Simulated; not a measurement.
# Li4Br4, r2SCAN: a self-consistent calculation at fixed positions

Program: an electronic-structure code (development build), plane waves with its own PAW datasets. The cell is a known structure type with other elements put in, at an estimated volume, with no exact symmetry. It was generated, and needn't be a real material.

## Input

Lengths are in Å, energies in eV and positions fractional. Keys for the starting density, mixing and convergence are left out.

```yaml
crystal:
  lattice:
    - [3.78084316, -0.03616275, -0.00558868]
    - [-0.06200949, 6.49845132, -0.03750545]
    - [-0.06602037, -0.03627118, 6.40422713]
  atoms:
    - { symbol: Li, position: [0.117581, 0.502598, 0.461184] }
    - { symbol: Li, position: [0.625242, 0.004784, 0.459582] }
    - { symbol: Li, position: [0.128891, 0.50136, 0.954816] }
    - { symbol: Li, position: [0.641652, 0.99997, 0.961647] }
    - { symbol: Br, position: [0.127537, 0.160899, 0.70674] }
    - { symbol: Br, position: [0.631996, 0.666239, 0.709821] }
    - { symbol: Br, position: [0.132952, 0.833718, 0.211564] }
    - { symbol: Br, position: [0.62817, 0.32835, 0.215206] }
kpoints:
  mp_grid: { grid: [5, 3, 3], shift: [0.5, 0.0, 0.0] }
magnetization:
  spin_polarized: false
scf:
  occupations: { method: methfessel_paxton, width: 0.0248 }
  lower_state_search: "off"
hamiltonian:
  pseudopotentials: { kind: paw }
  xc: r2scan
basis:
  ecutwfc: 500
```

## Result

- Free energy: -12005.7216 eV per cell, -1500.7152 eV per atom (its zero depends on the PAW datasets)
- Energy extrapolated to zero smearing: -12005.7216 eV per cell
- Valence electrons: 40
- k-points at the start of the run: 23
- Spin: not polarised

Electrons near each atom are the smooth valence density's integral over a sphere (radii in Å: Li 1.40, Br 1.40). The spheres may overlap, only waves up to 11 Å⁻¹ are summed, and the values aren't ionic charges.

| Atom | Electrons |
|---|---|
| Li 1 | 2.61 |
| Li 2 | 2.64 |
| Li 3 | 2.58 |
| Li 4 | 2.60 |
| Br 5 | 6.18 |
| Br 6 | 6.18 |
| Br 7 | 6.18 |
| Br 8 | 6.18 |

Long-wave Fourier components of the smooth valence density, as the integral over the cell of the density times exp(-iG·r), in electrons:

| h k l | d, Å | Re | Im |
|---|---|---|---|
| 0 1 0 | 6.497 | 0.35 | -0.01 |
| 0 0 1 | 6.404 | -0.39 | -0.03 |
| 0 1 -1 | 4.587 | 0.25 | 0.31 |
| 0 1 1 | 4.535 | -0.18 | 0.07 |
| 1 0 0 | 3.780 | 0.19 | 0.18 |
| 1 -1 0 | 3.295 | -0.75 | 0.34 |
| 1 0 -1 | 3.272 | 0.07 | -0.21 |
| 0 2 0 | 3.249 | 0.93 | -0.44 |
| 1 1 0 | 3.240 | -0.46 | 0.69 |
| 1 0 1 | 3.238 | -0.06 | 0.23 |
| 0 0 2 | 3.202 | -5.01 | -2.52 |
| 1 -1 -1 | 2.935 | 4.88 | -8.22 |
| 1 -1 1 | 2.925 | -7.84 | 5.65 |
| 0 2 -1 | 2.911 | -9.17 | 2.06 |

This state isn't known to be the ground state.
